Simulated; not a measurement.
# H2BaGa2, a composed functional: a self-consistent calculation at fixed positions

Program: an electronic-structure code (development build), plane waves with its own PAW datasets. The cell matches entry 4123998 of the Crystallography Open Database, at 1.022 times its volume per atom.

## Input

Lengths are in Å, energies in eV and positions fractional. Keys for the starting density, mixing and convergence are left out.

```yaml
crystal:
  lattice:
    - [2.280785, 3.950433, 0.0]
    - [-2.280785, 3.950433, 0.0]
    - [0.0, 0.0, 4.934768]
  atoms:
    - { symbol: H, position: [0.3333, 0.3334, 0.1232] }
    - { symbol: H, position: [0.6667, 0.6666, 0.8768] }
    - { symbol: Ba, position: [0.0, 0.0, 0.0] }
    - { symbol: Ga, position: [0.3333, 0.3334, 0.468] }
    - { symbol: Ga, position: [0.6667, 0.6666, 0.532] }
kpoints:
  mp_grid: { grid: [5, 5, 4], shift: [0.0, 0.0, 0.0] }
magnetization:
  spin_polarized: false
scf:
  occupations: { method: fermi_dirac }
  lower_state_search: "off"
hamiltonian:
  pseudopotentials: { kind: paw }
  xc: { exchange: r2scan, correlation: pbe }
basis:
  ecutwfc: 500
```

## Result

- Free energy: -13578.1587 eV per cell, -2715.6317 eV per atom (its zero depends on the PAW datasets)
- Energy extrapolated to zero smearing: -13578.1533 eV per cell
- Valence electrons: 38
- k-points at the start of the run: 33
- Spin: not polarised

Electrons near each atom are the smooth valence density's integral over a sphere (radii in Å: H 0.66, Ba 1.40, Ga 1.40). The spheres may overlap, only waves up to 11 Å⁻¹ are summed, and the values aren't ionic charges.

| Atom | Electrons |
|---|---|
| H 1 | 0.69 |
| H 2 | 0.69 |
| Ba 3 | 7.34 |
| Ga 4 | 12.10 |
| Ga 5 | 12.10 |

Long-wave Fourier components of the smooth valence density, as its integral over the cell times exp(-iG·r), in electrons:

| h k l | d, Å | Re | Im |
|---|---|---|---|
| 0 0 1 | 4.935 | -14.3 | 0.00 |
| 0 1 0 | 3.950 | -6.14 | 0.00 |
| 1 0 0 | 3.950 | -6.13 | 0.00 |
| 1 1 0 | 3.950 | -6.13 | 0.00 |
| 0 1 1 | 3.084 | 7.99 | 0.00 |
| 0 1 -1 | 3.084 | 16.2 | 0.00 |
| 1 0 1 | 3.084 | 7.98 | 0.00 |
| 1 0 -1 | 3.084 | 16.2 | 0.00 |
| 1 1 1 | 3.084 | 16.2 | 0.00 |
| 1 1 -1 | 3.084 | 7.98 | 0.00 |
| 0 0 2 | 2.467 | 17.2 | 0.00 |
| 1 2 0 | 2.281 | 18.0 | 0.00 |
| 1 -1 0 | 2.281 | 18.0 | 0.00 |
| 2 1 0 | 2.281 | 18.0 | 0.00 |

This state isn't known to be the ground state.
